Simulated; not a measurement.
# S8Nd4Cu4, PBEsol: a self-consistent calculation at fixed positions

Program: an electronic-structure code (development build), plane waves with its own PAW datasets. The cell is a known structure type with other elements put in, then strained and with its atoms displaced. It was generated, and needn't be a real material.

## Input

Lengths are in Å, energies in eV and positions fractional. Keys for the starting density, mixing and convergence are left out.

```yaml
crystal:
  lattice:
    - [6.530891, 0.011164, -0.071666]
    - [0.012373, 7.160773, 0.002531]
    - [-0.963056, 0.000884, 6.793743]
  atoms:
    - { symbol: S, position: [0.395515, 0.618389, 0.729904] }
    - { symbol: S, position: [0.598269, 0.095887, 0.771594] }
    - { symbol: S, position: [0.599796, 0.411504, 0.301364] }
    - { symbol: S, position: [0.395274, 0.859999, 0.21518] }
    - { symbol: Nd, position: [0.797713, 0.044672, 0.18153] }
    - { symbol: Nd, position: [0.202171, 0.55356, 0.296202] }
    - { symbol: Nd, position: [0.209562, 0.986746, 0.801814] }
    - { symbol: Nd, position: [0.814062, 0.468202, 0.712098] }
    - { symbol: Cu, position: [0.413556, 0.156326, 0.410118] }
    - { symbol: Cu, position: [0.580828, 0.653562, 0.054782] }
    - { symbol: Cu, position: [0.542878, 0.838688, 0.553791] }
    - { symbol: Cu, position: [0.430993, 0.314896, 0.958374] }
    - { symbol: S, position: [0.084477, 0.24679, 0.481513] }
    - { symbol: S, position: [0.964981, 0.747731, 0.021479] }
    - { symbol: S, position: [0.864507, 0.742097, 0.500539] }
    - { symbol: S, position: [0.06259, 0.281819, 0.99936] }
kpoints:
  mp_grid: { grid: [3, 3, 3], shift: [0.5, 0.5, 0.5] }
magnetization:
  spin_polarized: false
scf:
  occupations: { method: fermi_dirac }
  lower_state_search: "off"
hamiltonian:
  pseudopotentials: { kind: paw }
  xc: pbesol
basis:
  ecutwfc: 420
```

## Result

- Free energy: -62391.7324 eV per cell, -3899.4833 eV per atom (its zero depends on the PAW datasets)
- Energy extrapolated to zero smearing: -62390.4691 eV per cell
- Valence electrons: 180
- k-points at the start of the run: 14
- Spin: not polarised

Electrons near each atom are the smooth valence density's integral over a sphere (radii in Å: S 1.32, Nd 1.40, Cu 1.40). The spheres may overlap, only waves up to 11 Å⁻¹ are summed, and the values aren't ionic charges.

| Atom | Electrons |
|---|---|
| S 1 | 5.35 |
| S 2 | 5.39 |
| S 3 | 5.37 |
| S 4 | 5.47 |
| Nd 5 | 11.52 |
| Nd 6 | 11.62 |
| Nd 7 | 11.53 |
| Nd 8 | 11.59 |
| Cu 9 | 18.53 |
| Cu 10 | 18.59 |
| Cu 11 | 18.82 |
| Cu 12 | 18.48 |
| S 13 | 5.38 |
| S 14 | 5.40 |
| S 15 | 5.41 |
| S 16 | 5.43 |

Long-wave Fourier components of the smooth valence density, as its integral over the cell times exp(-iG·r), in electrons:

| h k l | d, Å | Re | Im |
|---|---|---|---|
| 0 1 0 | 7.161 | 0.57 | -0.20 |
| 0 0 1 | 6.783 | 4.15 | -5.37 |
| 1 0 0 | 6.456 | -48.6 | -3.72 |
| 1 0 -1 | 5.075 | 3.21 | 0.11 |
| 0 1 1 | 4.926 | -18.8 | -3.27 |
| 0 1 -1 | 4.923 | -16.6 | -5.06 |
| 1 1 0 | 4.803 | -21.5 | -6.48 |
| 1 -1 0 | 4.787 | 13.6 | -2.55 |
| 1 0 1 | 4.359 | -0.91 | 5.65 |
| 1 1 -1 | 4.145 | 5.69 | 7.51 |
| 1 -1 -1 | 4.136 | 13.1 | -1.13 |
| 1 1 1 | 3.728 | 47.8 | 5.02 |
| 1 -1 1 | 3.719 | 41.5 | -6.33 |
| 0 2 0 | 3.580 | -12.1 | -7.91 |

This state isn't known to be the ground state.
